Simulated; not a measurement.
# Pr2Ti2S2O5, a composed functional: a self-consistent calculation at fixed positions

Program: an electronic-structure code (development build), plane waves with its own PAW datasets. The cell is disordered. It was generated, and needn't be a real material.

## Input

Lengths are in Å, energies in eV and positions fractional. Keys for the starting density, mixing and convergence are left out.

```yaml
crystal:
  lattice:
    - [6.404418, 0.914025, -0.050537]
    - [0.216567, 5.459065, 0.366751]
    - [-0.911536, -0.565669, 5.499864]
  atoms:
    - { symbol: Pr, position: [0.706811, 0.624384, 0.020658] }
    - { symbol: Pr, position: [0.045598, 0.661448, 0.590987] }
    - { symbol: Ti, position: [0.987105, 0.069256, 0.029951] }
    - { symbol: Ti, position: [0.350124, 0.079712, 0.764981] }
    - { symbol: S, position: [0.486893, 0.436343, 0.56306] }
    - { symbol: S, position: [0.311864, 0.727076, 0.219477] }
    - { symbol: O, position: [0.234963, 0.429713, 0.00937] }
    - { symbol: O, position: [0.609429, 0.900366, 0.478577] }
    - { symbol: O, position: [0.339784, 0.083849, 0.334191] }
    - { symbol: O, position: [0.806521, 0.305981, 0.576129] }
    - { symbol: O, position: [0.708097, 0.072067, 0.264471] }
kpoints:
  mp_grid: { grid: [3, 4, 3], shift: [0.0, 0.5, 0.0] }
magnetization:
  spin_polarized: false
scf:
  occupations: { method: gaussian, width: 0.0411 }
  lower_state_search: standard
hamiltonian:
  pseudopotentials: { kind: paw }
  xc: { exchange: r2scan, correlation: pbesol }
basis:
  ecutwfc: 500
```

## Result

- Free energy: -23586.9285 eV per cell, -2144.2662 eV per atom (its zero depends on the PAW datasets)
- Valence electrons: 92
- Spin: not polarised

Electrons near each atom are the smooth valence density's integral over a sphere (radii in Å: Pr 1.40, Ti 1.40, S 1.32, O 0.95). The spheres may overlap, only waves up to 11 Å⁻¹ are summed, and the values aren't ionic charges.

| Atom | Electrons |
|---|---|
| Pr 1 | 10.35 |
| Pr 2 | 10.32 |
| Ti 3 | 10.47 |
| Ti 4 | 10.44 |
| S 5 | 5.27 |
| S 6 | 5.31 |
| O 7 | 5.53 |
| O 8 | 5.41 |
| O 9 | 5.47 |
| O 10 | 5.44 |
| O 11 | 5.40 |

Long-wave Fourier components of the smooth valence density, as its integral over the cell times exp(-iG·r), in electrons:

| h k l | d, Å | Re | Im |
|---|---|---|---|
| 1 0 0 | 6.262 | -1.86 | -1.61 |
| 0 0 1 | 5.509 | 0.62 | 0.63 |
| 0 1 0 | 5.386 | 8.23 | -0.84 |
| 1 0 -1 | 4.560 | 2.04 | -4.35 |
| 1 1 0 | 4.491 | -5.98 | -1.07 |
| 0 1 -1 | 3.868 | -2.80 | 4.39 |
| 0 1 1 | 3.834 | 2.34 | -6.87 |
| 1 0 1 | 3.812 | 12.2 | 0.19 |
| 1 -1 0 | 3.770 | -0.25 | -3.56 |
| 1 1 -1 | 3.737 | 2.33 | -3.11 |
| 1 1 1 | 3.271 | 6.00 | -13.0 |
| 1 -1 -1 | 3.270 | 7.67 | 7.13 |
| 2 0 0 | 3.131 | -7.21 | 3.79 |
| 1 -1 1 | 2.974 | 29.6 | 5.13 |

This state isn't known to be the ground state.
